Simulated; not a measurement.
# Hg2H6O6, PBE: a self-consistent calculation at fixed positions

Program: an electronic-structure code (development build), plane waves with its own PAW datasets. The cell is a known structure type with other elements put in, then strained and with its atoms displaced. It was generated, and needn't be a real material.

## Input

Lengths are in Å, energies in eV and positions fractional. Keys for the starting density, mixing and convergence are left out.

```yaml
crystal:
  lattice:
    - [6.285614, 0.002858, 0.008523]
    - [-3.140332, 5.556689, -0.092258]
    - [0.00485, -0.05782, 3.640784]
  atoms:
    - { symbol: Hg, position: [0.333284, 0.665641, 0.256816] }
    - { symbol: Hg, position: [0.678245, 0.344525, 0.690582] }
    - { symbol: H, position: [0.303307, 0.15643, 0.265775] }
    - { symbol: H, position: [0.118688, 0.300873, 0.772404] }
    - { symbol: H, position: [0.839197, 0.122075, 0.233183] }
    - { symbol: H, position: [0.698276, 0.84537, 0.782918] }
    - { symbol: H, position: [0.870801, 0.719055, 0.21224] }
    - { symbol: H, position: [0.146769, 0.87209, 0.715897] }
    - { symbol: O, position: [0.392072, 0.322258, 0.252728] }
    - { symbol: O, position: [0.09852, 0.413236, 0.782331] }
    - { symbol: O, position: [0.692934, 0.094432, 0.230153] }
    - { symbol: O, position: [0.616227, 0.680035, 0.760761] }
    - { symbol: O, position: [0.923992, 0.616765, 0.216428] }
    - { symbol: O, position: [0.314789, 0.905663, 0.750211] }
kpoints:
  mp_grid: { grid: [4, 3, 5], shift: [0.0, 0.5, 0.0] }
magnetization:
  spin_polarized: false
scf:
  occupations: { method: fermi_dirac }
  lower_state_search: "off"
hamiltonian:
  pseudopotentials: { kind: paw }
  xc: pbe
basis:
  ecutwfc: 420
```

## Result

- Free energy: -31114.7751 eV per cell, -2222.4839 eV per atom (its zero depends on the PAW datasets)
- Energy extrapolated to zero smearing: -31114.5870 eV per cell
- Valence electrons: 82
- k-points at the start of the run: 31
- Spin: not polarised

Electrons near each atom are the smooth valence density's integral over a sphere (radii in Å: Hg 1.40, H 0.66, O 0.95). The spheres may overlap, only waves up to 11 Å⁻¹ are summed, and the values aren't ionic charges.

| Atom | Electrons |
|---|---|
| Hg 1 | 18.36 |
| Hg 2 | 18.34 |
| H 3 | 1.18 |
| H 4 | 1.67 |
| H 5 | 1.44 |
| H 6 | 1.19 |
| H 7 | 1.36 |
| H 8 | 1.04 |
| O 9 | 5.76 |
| O 10 | 5.92 |
| O 11 | 5.85 |
| O 12 | 5.77 |
| O 13 | 5.82 |
| O 14 | 5.70 |

Long-wave Fourier components of the smooth valence density, as its integral over the cell times exp(-iG·r), in electrons:

| h k l | d, Å | Re | Im |
|---|---|---|---|
| 0 1 0 | 5.556 | -21.2 | 1.49 |
| 1 0 0 | 5.473 | -17.7 | 0.32 |
| 1 -1 0 | 5.469 | -18.8 | 0.08 |
| 0 0 1 | 3.639 | -2.66 | -0.97 |
| 1 1 0 | 3.192 | 15.3 | -0.06 |
| 1 -2 0 | 3.190 | 13.2 | 0.45 |
| 2 -1 0 | 3.143 | 15.4 | -0.60 |
| 0 1 -1 | 3.090 | -10.6 | 4.38 |
| 1 -1 1 | 3.055 | 15.3 | 4.19 |
| 1 0 -1 | 3.049 | 17.3 | -3.56 |
| 1 0 1 | 3.012 | -10.0 | -1.73 |
| 1 -1 -1 | 3.005 | -11.6 | 4.10 |
| 0 1 1 | 3.001 | 13.6 | 2.79 |
| 0 2 0 | 2.778 | -11.1 | 0.36 |

This state isn't known to be the ground state.
